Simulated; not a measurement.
# Ga2O6La2, r2SCAN: a self-consistent calculation at fixed positions

Program: an electronic-structure code (development build), plane waves with its own PAW datasets. The cell matches entry 1521187 of the Crystallography Open Database, at 1.035 times its volume per atom.

## Input

Lengths are in Å, energies in eV and positions fractional. Keys for the starting density, mixing and convergence are left out.

```yaml
crystal:
  lattice:
    - [2.803275, 1.618474, 4.529017]
    - [-2.803275, 1.618474, 4.529017]
    - [0.0, -3.236938, 4.529017]
  atoms:
    - { symbol: Ga, position: [0.0, 0.0, 0.0] }
    - { symbol: Ga, position: [0.5, 0.5, 0.5] }
    - { symbol: O, position: [0.8048, 0.6952, 0.25] }
    - { symbol: O, position: [0.25, 0.8048, 0.6952] }
    - { symbol: O, position: [0.6952, 0.25, 0.8048] }
    - { symbol: O, position: [0.1952, 0.3048, 0.75] }
    - { symbol: O, position: [0.75, 0.1952, 0.3048] }
    - { symbol: O, position: [0.3048, 0.75, 0.1952] }
    - { symbol: La, position: [0.25, 0.25, 0.25] }
    - { symbol: La, position: [0.75, 0.75, 0.75] }
kpoints:
  mp_grid: { grid: [4, 4, 4], shift: [0.0, 0.0, 0.0] }
magnetization:
  spin_polarized: false
scf:
  occupations: { method: fermi_dirac }
  lower_state_search: "off"
hamiltonian:
  pseudopotentials: { kind: paw }
  xc: r2scan
basis:
  ecutwfc: 500
```

## Result

- Free energy: -23535.2658 eV per cell, -2353.5266 eV per atom (its zero depends on the PAW datasets)
- Energy extrapolated to zero smearing: -23535.2658 eV per cell
- Valence electrons: 84
- k-points at the start of the run: 13
- Spin: not polarised

Electrons near each atom are the smooth valence density's integral over a sphere (radii in Å: Ga 1.40, O 0.95, La 1.40). The spheres may overlap, only waves up to 11 Å⁻¹ are summed, and the values aren't ionic charges.

| Atom | Electrons |
|---|---|
| Ga 1 | 12.79 |
| Ga 2 | 12.79 |
| O 3 | 5.75 |
| O 4 | 5.75 |
| O 5 | 5.75 |
| O 6 | 5.75 |
| O 7 | 5.75 |
| O 8 | 5.75 |
| La 9 | 8.09 |
| La 10 | 8.09 |

Long-wave Fourier components of the smooth valence density, as its integral over the cell times exp(-iG·r), in electrons:

| h k l | d, Å | Re | Im |
|---|---|---|---|
| 0 1 1 | 3.950 | 17.8 | 0.00 |
| 1 0 1 | 3.950 | 17.8 | 0.00 |
| 1 1 0 | 3.950 | 17.8 | 0.00 |
| 0 1 -1 | 2.803 | 14.7 | 0.00 |
| 1 0 -1 | 2.803 | 14.7 | 0.00 |
| 1 -1 0 | 2.803 | 14.7 | 0.00 |
| 1 2 1 | 2.783 | 16.6 | 0.00 |
| 2 1 1 | 2.783 | 16.6 | 0.00 |
| 1 1 2 | 2.783 | 16.6 | 0.00 |
| 1 2 0 | 2.384 | 9.96 | 0.00 |
| 2 1 0 | 2.384 | -9.96 | 0.00 |
| 0 1 2 | 2.384 | 9.96 | 0.00 |
| 0 2 1 | 2.384 | -9.96 | 0.00 |
| 1 0 2 | 2.384 | -9.96 | 0.00 |

This state isn't known to be the ground state.
